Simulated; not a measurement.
# Cu3Bi3S6, PBE: a self-consistent calculation at fixed positions

Program: an electronic-structure code (development build), plane waves with its own PAW datasets. The cell is a known structure type with other elements put in, then strained and with its atoms displaced. It was generated, and needn't be a real material.

## Input

Lengths are in Å, energies in eV and positions fractional. Keys for the starting density, mixing and convergence are left out.

```yaml
crystal:
  lattice:
    - [1.978912, 3.345959, -0.012829]
    - [-1.980826, 3.347064, 0.008038]
    - [-0.097721, -0.012956, 18.593888]
  atoms:
    - { symbol: Cu, position: [0.971603, 0.010656, 0.001279] }
    - { symbol: Cu, position: [0.364637, 0.301248, 0.673085] }
    - { symbol: Cu, position: [0.665117, 0.697319, 0.328665] }
    - { symbol: Bi, position: [0.97734, 0.021651, 0.498816] }
    - { symbol: Bi, position: [0.362565, 0.327445, 0.16168] }
    - { symbol: Bi, position: [0.692908, 0.650603, 0.837213] }
    - { symbol: S, position: [0.990418, 0.019543, 0.253791] }
    - { symbol: S, position: [0.990384, 0.996636, 0.74345] }
    - { symbol: S, position: [0.314683, 0.389101, 0.918724] }
    - { symbol: S, position: [0.648139, 0.66342, 0.068635] }
    - { symbol: S, position: [0.323477, 0.319006, 0.403081] }
    - { symbol: S, position: [0.643504, 0.651572, 0.595935] }
kpoints:
  mp_grid: { grid: [5, 5, 1], shift: [0.0, 0.0, 0.5] }
magnetization:
  spin_polarized: false
scf:
  occupations: { method: fermi_dirac }
  lower_state_search: "off"
hamiltonian:
  pseudopotentials: { kind: paw }
  xc: pbe
basis:
  ecutwfc: 420
```

## Result

- Free energy: -62478.9213 eV per cell, -5206.5768 eV per atom (its zero depends on the PAW datasets)
- Energy extrapolated to zero smearing: -62478.8987 eV per cell
- Valence electrons: 138
- k-points at the start of the run: 13
- Spin: not polarised

Electrons near each atom are the smooth valence density's integral over a sphere (radii in Å: Cu 1.40, Bi 1.40, S 1.32). The spheres may overlap, only waves up to 11 Å⁻¹ are summed, and the values aren't ionic charges.

| Atom | Electrons |
|---|---|
| Cu 1 | 18.21 |
| Cu 2 | 18.21 |
| Cu 3 | 18.19 |
| Bi 4 | 12.62 |
| Bi 5 | 12.68 |
| Bi 6 | 12.75 |
| S 7 | 5.27 |
| S 8 | 5.29 |
| S 9 | 5.35 |
| S 10 | 5.32 |
| S 11 | 5.26 |
| S 12 | 5.23 |

Long-wave Fourier components of the smooth valence density, as the integral over the cell of the density times exp(-iG·r), in electrons:

| h k l | d, Å | Re | Im |
|---|---|---|---|
| 0 0 1 | 18.593 | 2.26 | 0.28 |
| 0 0 2 | 9.297 | -1.50 | 0.39 |
| 0 0 3 | 6.198 | 20.5 | -1.33 |
| 0 0 4 | 4.648 | 1.57 | -0.35 |
| 0 0 5 | 3.719 | -5.83 | -1.23 |
| 0 1 0 | 3.409 | 4.01 | -2.82 |
| 1 0 0 | 3.407 | -3.12 | 6.85 |
| 0 1 1 | 3.358 | 16.6 | -1.14 |
| 1 0 -1 | 3.357 | 1.32 | 1.55 |
| 0 1 -1 | 3.348 | -6.31 | 2.30 |
| 1 1 0 | 3.346 | -0.44 | 3.80 |
| 1 0 1 | 3.345 | 18.5 | 1.10 |
| 1 1 -1 | 3.294 | 19.7 | 0.91 |
| 1 1 1 | 3.293 | 1.92 | 2.95 |

This state isn't known to be the ground state.
